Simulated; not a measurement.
# Ge6Ta3, r2SCAN with spin-orbit coupling: a self-consistent calculation at fixed positions

Program: an electronic-structure code (development build), plane waves with its own PAW datasets. The cell is a known structure type with other elements put in, then strained and with its atoms displaced. It was generated, and needn't be a real material.

## Input

Lengths are in Å, energies in eV and positions fractional. Keys for the starting density, mixing and convergence are left out.

```yaml
crystal:
  lattice:
    - [2.394254, 4.150641, -0.089763]
    - [-2.524683, 4.225944, -0.062447]
    - [-0.037511, -0.120677, 6.918044]
  atoms:
    - { symbol: Ge, position: [0.135801, 0.170433, 0.482592] }
    - { symbol: Ge, position: [0.831596, 0.354189, 0.795587] }
    - { symbol: Ge, position: [0.671987, 0.181215, 0.166768] }
    - { symbol: Ge, position: [0.81746, 0.822742, 0.489131] }
    - { symbol: Ge, position: [0.174223, 0.678573, 0.829773] }
    - { symbol: Ge, position: [0.345208, 0.829457, 0.175065] }
    - { symbol: Ta, position: [0.481012, 0.505223, 0.508614] }
    - { symbol: Ta, position: [0.549669, 0.945286, 0.84259] }
    - { symbol: Ta, position: [0.979954, 0.487095, 0.164048] }
kpoints:
  mp_grid: { grid: [4, 4, 3], shift: [0.0, 0.5, 0.0] }
magnetization:
  noncollinear: true
  spin_orbit: true
scf:
  occupations: { method: methfessel_paxton, width: 0.2692 }
hamiltonian:
  pseudopotentials: { kind: paw_fr }
  xc: r2scan
basis:
  ecutwfc: 500
```

## Result

- Free energy: -55562.4187 eV per cell, -6173.6021 eV per atom (its zero depends on the PAW datasets)
- Energy extrapolated to zero smearing: -55562.4179 eV per cell
- Valence electrons: 123
- k-points at the start of the run: 24
- Spin: spinor wavefunctions, with every site's spin moment under 0.01 μB

Electrons near each atom are the smooth valence density's integral over a sphere (radii in Å: Ge 1.40, Ta 1.40). The spheres may overlap, only waves up to 11 Å⁻¹ are summed, and the values aren't ionic charges.

| Atom | Electrons |
|---|---|
| Ge 1 | 13.30 |
| Ge 2 | 13.39 |
| Ge 3 | 13.21 |
| Ge 4 | 13.25 |
| Ge 5 | 13.25 |
| Ge 6 | 13.27 |
| Ta 7 | 11.40 |
| Ta 8 | 11.35 |
| Ta 9 | 11.34 |

Long-wave Fourier components of the smooth valence density, as its integral over the cell times exp(-iG·r), in electrons:

| h k l | d, Å | Re | Im |
|---|---|---|---|
| 0 0 1 | 6.914 | -2.79 | -0.90 |
| 0 1 0 | 4.298 | -0.78 | 3.78 |
| 1 1 0 | 4.185 | 3.40 | -5.68 |
| 1 0 0 | 4.183 | 2.62 | 5.09 |
| 0 1 -1 | 3.664 | 2.45 | 9.18 |
| 1 1 -1 | 3.638 | 4.65 | 0.19 |
| 0 1 1 | 3.637 | -4.82 | -4.58 |
| 1 0 -1 | 3.624 | -3.24 | -4.41 |
| 1 0 1 | 3.535 | -6.57 | 4.33 |
| 1 1 1 | 3.525 | 2.98 | 2.39 |
| 0 0 2 | 3.457 | -4.23 | 0.08 |
| 1 1 -2 | 2.713 | -7.49 | 8.03 |
| 0 1 -2 | 2.705 | 10.7 | 2.00 |
| 1 0 -2 | 2.702 | -0.23 | -8.33 |

This state isn't known to be the ground state.
